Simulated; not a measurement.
# Sb6I2Ga2, r2SCAN: a self-consistent calculation at fixed positions

Program: an electronic-structure code (development build), plane waves with its own PAW datasets. The cell is a known structure type with other elements put in, at an estimated volume. It was generated, and needn't be a real material.

## Input

Lengths are in Å, energies in eV and positions fractional. Keys for the starting density, mixing and convergence are left out.

```yaml
crystal:
  lattice:
    - [3.627084, 6.282292, 0.0]
    - [-3.627084, 6.282292, 0.0]
    - [0.0, 0.0, 6.455531]
  atoms:
    - { symbol: Sb, position: [0.16078, 0.16078, 0.25] }
    - { symbol: Sb, position: [0.83922, 0.32156, 0.75] }
    - { symbol: Sb, position: [0.67844, 0.16078, 0.25] }
    - { symbol: Sb, position: [0.83922, 0.83922, 0.75] }
    - { symbol: Sb, position: [0.16078, 0.67844, 0.25] }
    - { symbol: Sb, position: [0.32156, 0.83922, 0.75] }
    - { symbol: I, position: [0.66667, 0.66666, 0.25] }
    - { symbol: I, position: [0.33333, 0.33334, 0.75] }
    - { symbol: Ga, position: [0.0, 0.0, 0.0] }
    - { symbol: Ga, position: [0.0, 0.0, 0.5] }
kpoints:
  mp_grid: { grid: [3, 3, 3], shift: [0.0, 0.0, 0.0] }
magnetization:
  spin_polarized: false
scf:
  occupations: { method: fermi_dirac, width: 0.1381 }
  lower_state_search: "off"
hamiltonian:
  pseudopotentials: { kind: paw }
  xc: r2scan
basis:
  ecutwfc: 500
```

## Result

- Free energy: -61626.0175 eV per cell, -6162.6017 eV per atom (its zero depends on the PAW datasets)
- Energy extrapolated to zero smearing: -61625.7284 eV per cell
- Valence electrons: 150
- k-points at the start of the run: 6
- Spin: not polarised

Electrons near each atom are the smooth valence density's integral over a sphere (radii in Å: Sb 1.40, I 1.40, Ga 1.40). The spheres may overlap, only waves up to 11 Å⁻¹ are summed, and the values aren't ionic charges.

| Atom | Electrons |
|---|---|
| Sb 1 | 13.01 |
| Sb 2 | 13.01 |
| Sb 3 | 13.01 |
| Sb 4 | 13.01 |
| Sb 5 | 13.01 |
| Sb 6 | 13.01 |
| I 7 | 15.00 |
| I 8 | 15.00 |
| Ga 9 | 12.58 |
| Ga 10 | 12.58 |

Long-wave Fourier components of the smooth valence density, as its integral over the cell times exp(-iG·r), in electrons:

| h k l | d, Å | Re | Im |
|---|---|---|---|
| 1 0 0 | 6.282 | 24.9 | 0.00 |
| 0 1 0 | 6.282 | 24.9 | 0.00 |
| 1 1 0 | 6.282 | 24.9 | 0.00 |
| 0 1 1 | 4.502 | 4.70 | 0.00 |
| 0 1 -1 | 4.502 | -4.70 | 0.00 |
| 1 0 1 | 4.502 | 4.70 | 0.00 |
| 1 0 -1 | 4.502 | -4.70 | 0.00 |
| 1 1 1 | 4.502 | -4.70 | 0.00 |
| 1 1 -1 | 4.502 | 4.70 | 0.00 |
| 1 -1 0 | 3.627 | 23.5 | 0.00 |
| 2 1 0 | 3.627 | 23.5 | 0.00 |
| 1 2 0 | 3.627 | 23.5 | 0.00 |
| 0 0 2 | 3.228 | -58.7 | 0.00 |
| 2 0 0 | 3.141 | -19.1 | 0.00 |

This state isn't known to be the ground state.
